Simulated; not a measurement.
# ZnAl2Se4, PBE: a self-consistent calculation at fixed positions

Program: an electronic-structure code (development build), plane waves with its own PAW datasets. The cell is disordered. It was generated, and needn't be a real material.

## Input

Lengths are in Å, energies in eV and positions fractional. Keys for the starting density, mixing and convergence are left out.

```yaml
crystal:
  lattice:
    - [4.515239, 0.526458, -0.4447]
    - [0.344391, 7.095864, 0.726667]
    - [0.185122, -1.244069, 5.481688]
  atoms:
    - { symbol: Zn, position: [0.645773, 0.518785, 0.827218] }
    - { symbol: Al, position: [0.189948, 0.486849, 0.149608] }
    - { symbol: Se, position: [0.454007, 0.872345, 0.147395] }
    - { symbol: Se, position: [0.660957, 0.02646, 0.672755] }
    - { symbol: Se, position: [0.156776, 0.313164, 0.592203] }
    - { symbol: Se, position: [0.198306, 0.772062, 0.573267] }
    - { symbol: Al, position: [0.756135, 0.215358, 0.166416] }
kpoints:
  mp_grid: { grid: [4, 3, 3], shift: [0.0, 0.0, 0.0] }
magnetization:
  spin_polarized: false
scf:
  occupations: { method: fermi_dirac }
  lower_state_search: "off"
hamiltonian:
  pseudopotentials: { kind: paw }
  xc: pbe
basis:
  ecutwfc: 420
```

## Result

- Free energy: -26268.1593 eV per cell, -3752.5942 eV per atom (its zero depends on the PAW datasets)
- Energy extrapolated to zero smearing: -26268.0844 eV per cell
- Valence electrons: 82
- k-points at the start of the run: 19
- Spin: not polarised

Electrons near each atom are the smooth valence density's integral over a sphere (radii in Å: Zn 1.40, Al 1.40, Se 1.40). The spheres may overlap, only waves up to 11 Å⁻¹ are summed, and the values aren't ionic charges.

| Atom | Electrons |
|---|---|
| Zn 1 | 10.89 |
| Al 2 | 1.65 |
| Se 3 | 14.69 |
| Se 4 | 14.66 |
| Se 5 | 14.75 |
| Se 6 | 14.66 |
| Al 7 | 1.61 |

Long-wave Fourier components of the smooth valence density, as its integral over the cell times exp(-iG·r), in electrons:

| h k l | d, Å | Re | Im |
|---|---|---|---|
| 0 1 0 | 7.017 | 8.47 | 8.19 |
| 0 0 1 | 5.570 | -15.6 | 21.5 |
| 0 1 -1 | 4.610 | -11.4 | 10.8 |
| 1 0 0 | 4.503 | -13.7 | -8.12 |
| 0 1 1 | 4.151 | 5.09 | -0.70 |
| 1 1 0 | 4.064 | -5.25 | -6.70 |
| 1 0 -1 | 3.630 | -7.94 | 11.5 |
| 1 -1 0 | 3.564 | -17.0 | 13.8 |
| 0 2 0 | 3.509 | -0.03 | 17.5 |
| 1 1 -1 | 3.500 | 10.8 | -17.7 |
| 1 0 1 | 3.386 | -22.3 | 18.3 |
| 0 2 -1 | 3.124 | 6.82 | -9.78 |
| 1 1 1 | 3.102 | -9.25 | -11.0 |
| 1 -1 -1 | 3.005 | 3.88 | -12.2 |

This state isn't known to be the ground state.
